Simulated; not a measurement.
# Hg2Cs3Se4, a composed functional: a self-consistent calculation at fixed positions

Program: an electronic-structure code (development build), plane waves with its own PAW datasets. The cell is a crystal's, with a point defect. It was generated, and needn't be a real material.

## Input

Lengths are in Å, energies in eV and positions fractional. Keys for the starting density, mixing and convergence are left out.

```yaml
crystal:
  lattice:
    - [8.442429, 0.090145, 0.138508]
    - [0.113772, 9.890666, -0.086015]
    - [0.079725, -0.039228, 4.815422]
  atoms:
    - { symbol: Hg, position: [0.50938, 0.497832, 0.992383] }
    - { symbol: Hg, position: [0.999913, 0.009902, 0.967647] }
    - { symbol: Cs, position: [0.396515, 0.834969, 0.493012] }
    - { symbol: Cs, position: [0.610072, 0.16894, 0.499886] }
    - { symbol: Cs, position: [0.900324, 0.678056, 0.485686] }
    - { symbol: Se, position: [0.229535, 0.593031, 0.006568] }
    - { symbol: Se, position: [0.77523, 0.39575, 0.99652] }
    - { symbol: Se, position: [0.735208, 0.907085, 0.01481] }
    - { symbol: Se, position: [0.267022, 0.099944, 0.992937] }
kpoints:
  mp_grid: { grid: [2, 2, 4], shift: [0.5, 0.0, 0.5] }
magnetization:
  spin_polarized: false
scf:
  occupations: { method: fermi_dirac }
  lower_state_search: "off"
hamiltonian:
  pseudopotentials: { kind: paw }
  xc: { exchange: r2scan, correlation: pbesol }
basis:
  ecutwfc: 500
```

## Result

- Free energy: -66714.9564 eV per cell, -7412.7729 eV per atom (its zero depends on the PAW datasets)
- Energy extrapolated to zero smearing: -66714.8281 eV per cell
- Valence electrons: 131
- k-points at the start of the run: 8
- Spin: not polarised

Electrons near each atom are the smooth valence density's integral over a sphere (radii in Å: Hg 1.40, Cs 1.40, Se 1.40). The spheres may overlap, only waves up to 11 Å⁻¹ are summed, and the values aren't ionic charges.

| Atom | Electrons |
|---|---|
| Hg 1 | 18.61 |
| Hg 2 | 18.61 |
| Cs 3 | 6.70 |
| Cs 4 | 6.71 |
| Cs 5 | 6.69 |
| Se 6 | 14.93 |
| Se 7 | 14.99 |
| Se 8 | 15.05 |
| Se 9 | 14.96 |

Long-wave Fourier components of the smooth valence density, as its integral over the cell times exp(-iG·r), in electrons:

| h k l | d, Å | Re | Im |
|---|---|---|---|
| 0 1 0 | 9.888 | 4.63 | 4.07 |
| 1 0 0 | 8.437 | -4.33 | 5.71 |
| 1 1 0 | 6.491 | 25.8 | 2.10 |
| 1 -1 0 | 6.348 | 17.9 | -5.38 |
| 0 2 0 | 4.944 | 42.3 | -5.65 |
| 0 0 1 | 4.813 | 70.3 | 2.41 |
| 0 1 -1 | 4.357 | -5.28 | -9.00 |
| 1 2 0 | 4.308 | -39.9 | -6.82 |
| 0 1 1 | 4.298 | -0.65 | -4.58 |
| 1 0 1 | 4.242 | 5.64 | 0.06 |
| 1 -2 0 | 4.224 | 42.8 | 3.29 |
| 2 0 0 | 4.219 | -16.6 | 3.87 |
| 1 0 -1 | 4.122 | 3.41 | -4.25 |
| 2 1 0 | 3.912 | -5.02 | 1.13 |

This state isn't known to be the ground state.
